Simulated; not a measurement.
# CdCrF6, r2SCAN +U: a self-consistent calculation at fixed positions

Program: an electronic-structure code (development build), plane waves with its own PAW datasets. The cell matches entry 1525283 of the Crystallography Open Database, at 1.015 times its volume per atom.

## Input

Lengths are in Å, energies in eV and positions fractional. Keys for the starting density, mixing and convergence are left out.

```yaml
crystal:
  lattice:
    - [2.58272634, 1.49113756, 4.71490261]
    - [-2.58272634, 1.49113756, 4.71490261]
    - [0.0, -2.98227511, 4.71490261]
  atoms:
    - { symbol: Cd, position: [0.5, 0.5, 0.5] }
    - { symbol: Cr, position: [0.0, 0.0, 0.0] }
    - { symbol: F, position: [0.22, 0.63, 0.925] }
    - { symbol: F, position: [0.925, 0.22, 0.63] }
    - { symbol: F, position: [0.63, 0.925, 0.22] }
    - { symbol: F, position: [0.78, 0.37, 0.075] }
    - { symbol: F, position: [0.075, 0.78, 0.37] }
    - { symbol: F, position: [0.37, 0.075, 0.78] }
kpoints:
  mp_grid: { grid: [4, 4, 4], shift: [0.0, 0.0, 0.0] }
magnetization:
  spin_polarized: true
scf:
  occupations: { method: cold, width: 0.0377 }
hamiltonian:
  pseudopotentials: { kind: paw }
  xc: r2scan
  hubbard:
    projectors: all-electron-ortho-atomic
    sites: [{ species: Cr, l: d, u_eff: 6.9 }]
basis:
  ecutwfc: 500
```

## Result

- Free energy: -16508.2141 eV per cell, -2063.5268 eV per atom (its zero depends on the PAW datasets)
- Energy extrapolated to zero smearing: -16508.2141 eV per cell
- Valence electrons: 76
- k-points at the start of the run: 14
- Spin: collinear
- Total spin moment of the cell: about 2.0 μB

Electrons near each atom are the smooth valence density's integral over a sphere (radii in Å: Cd 1.40, Cr 1.40, F 0.96). The spheres may overlap, only waves up to 11 Å⁻¹ are summed, and the values aren't ionic charges. The spin moments are the program's own, from other spheres that don't overlap.

| Atom | Electrons | Spin moment, μB |
|---|---|---|
| Cd 1 | 18.52 | 0.00 |
| Cr 2 | 14.61 | 1.80 |
| F 3 | 6.75 | -0.03 |
| F 4 | 6.75 | -0.03 |
| F 5 | 6.75 | -0.03 |
| F 6 | 6.75 | -0.03 |
| F 7 | 6.75 | -0.03 |
| F 8 | 6.75 | -0.03 |

Eigenvalues of the Hubbard occupation matrices (spin up; spin down):

- Cr 2 3d: 0.24 0.35 0.35 0.97 0.97; 0.09 0.09 0.13 0.26 0.26

Long-wave Fourier components of the smooth valence density, as its integral over the cell times exp(-iG·r), in electrons:

| h k l | d, Å | Re | Im |
|---|---|---|---|
| 1 1 1 | 4.715 | 0.70 | 0.00 |
| 0 1 0 | 4.265 | -0.29 | 0.00 |
| 1 0 0 | 4.265 | -0.29 | 0.00 |
| 0 0 1 | 4.265 | -0.29 | 0.00 |
| 1 1 0 | 3.781 | 28.4 | 0.00 |
| 0 1 1 | 3.781 | 28.4 | 0.00 |
| 1 0 1 | 3.781 | 28.4 | 0.00 |
| 1 1 2 | 2.774 | 19.9 | 0.00 |
| 1 2 1 | 2.774 | 19.9 | 0.00 |
| 2 1 1 | 2.774 | 19.9 | 0.00 |
| 0 1 -1 | 2.583 | 6.17 | 0.00 |
| 1 0 -1 | 2.583 | 6.17 | 0.00 |
| 1 -1 0 | 2.583 | 6.17 | 0.00 |
| 1 2 2 | 2.391 | -6.64 | 0.00 |

This state isn't known to be the ground state.
